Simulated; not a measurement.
# Ho2O2Cl2, PBE: a self-consistent calculation at fixed positions

Program: an electronic-structure code (development build), plane waves with its own PAW datasets. The cell matches entry 9009168 of the Crystallography Open Database, at 1.039 times its volume per atom.

## Input

Lengths are in Å, energies in eV and positions fractional. Keys for the starting density, mixing and convergence are left out.

```yaml
crystal:
  lattice:
    - [3.942716, 0.0, 0.0]
    - [0.0, 3.942716, 0.0]
    - [0.0, 0.0, 6.686312]
  atoms:
    - { symbol: Ho, position: [0.0, 0.5, 0.17] }
    - { symbol: Ho, position: [0.5, 0.0, 0.83] }
    - { symbol: O, position: [0.0, 0.0, 0.0] }
    - { symbol: O, position: [0.5, 0.5, 0.0] }
    - { symbol: Cl, position: [0.0, 0.5, 0.63] }
    - { symbol: Cl, position: [0.5, 0.0, 0.37] }
kpoints:
  mp_grid: { grid: [5, 5, 3], shift: [0.0, 0.0, 0.0] }
magnetization:
  spin_polarized: false
scf:
  occupations: { method: fermi_dirac }
  lower_state_search: "off"
hamiltonian:
  pseudopotentials: { kind: paw }
  xc: pbe
basis:
  ecutwfc: 420
```

## Result

- Free energy: -25938.9283 eV per cell, -4323.1547 eV per atom (its zero depends on the PAW datasets)
- Energy extrapolated to zero smearing: -25938.2706 eV per cell
- Valence electrons: 68
- k-points at the start of the run: 12
- Spin: not polarised

Electrons near each atom are the smooth valence density's integral over a sphere (radii in Å: Ho 1.40, O 0.95, Cl 1.28). The spheres may overlap, only waves up to 11 Å⁻¹ are summed, and the values aren't ionic charges.

| Atom | Electrons |
|---|---|
| Ho 1 | 18.93 |
| Ho 2 | 18.93 |
| O 3 | 5.68 |
| O 4 | 5.68 |
| Cl 5 | 6.24 |
| Cl 6 | 6.24 |

Long-wave Fourier components of the smooth valence density, as its integral over the cell times exp(-iG·r), in electrons:

| h k l | d, Å | Re | Im |
|---|---|---|---|
| 0 0 1 | 6.686 | 21.1 | 0.00 |
| 0 1 1 | 3.396 | 0.00 | 19.5 |
| 0 1 -1 | 3.396 | 0.00 | -19.5 |
| 1 0 1 | 3.396 | 0.00 | -19.5 |
| 1 0 -1 | 3.396 | 0.00 | 19.5 |
| 0 0 2 | 3.343 | -6.29 | 0.00 |
| 1 1 0 | 2.788 | -23.4 | 0.00 |
| 1 -1 0 | 2.788 | -23.4 | 0.00 |
| 1 1 1 | 2.573 | 0.20 | 0.00 |
| 1 1 -1 | 2.573 | 0.20 | 0.00 |
| 1 -1 1 | 2.573 | 0.20 | 0.00 |
| 1 -1 -1 | 2.573 | 0.20 | 0.00 |
| 0 1 2 | 2.550 | 0.00 | 25.6 |
| 0 1 -2 | 2.550 | 0.00 | -25.6 |

This state isn't known to be the ground state.
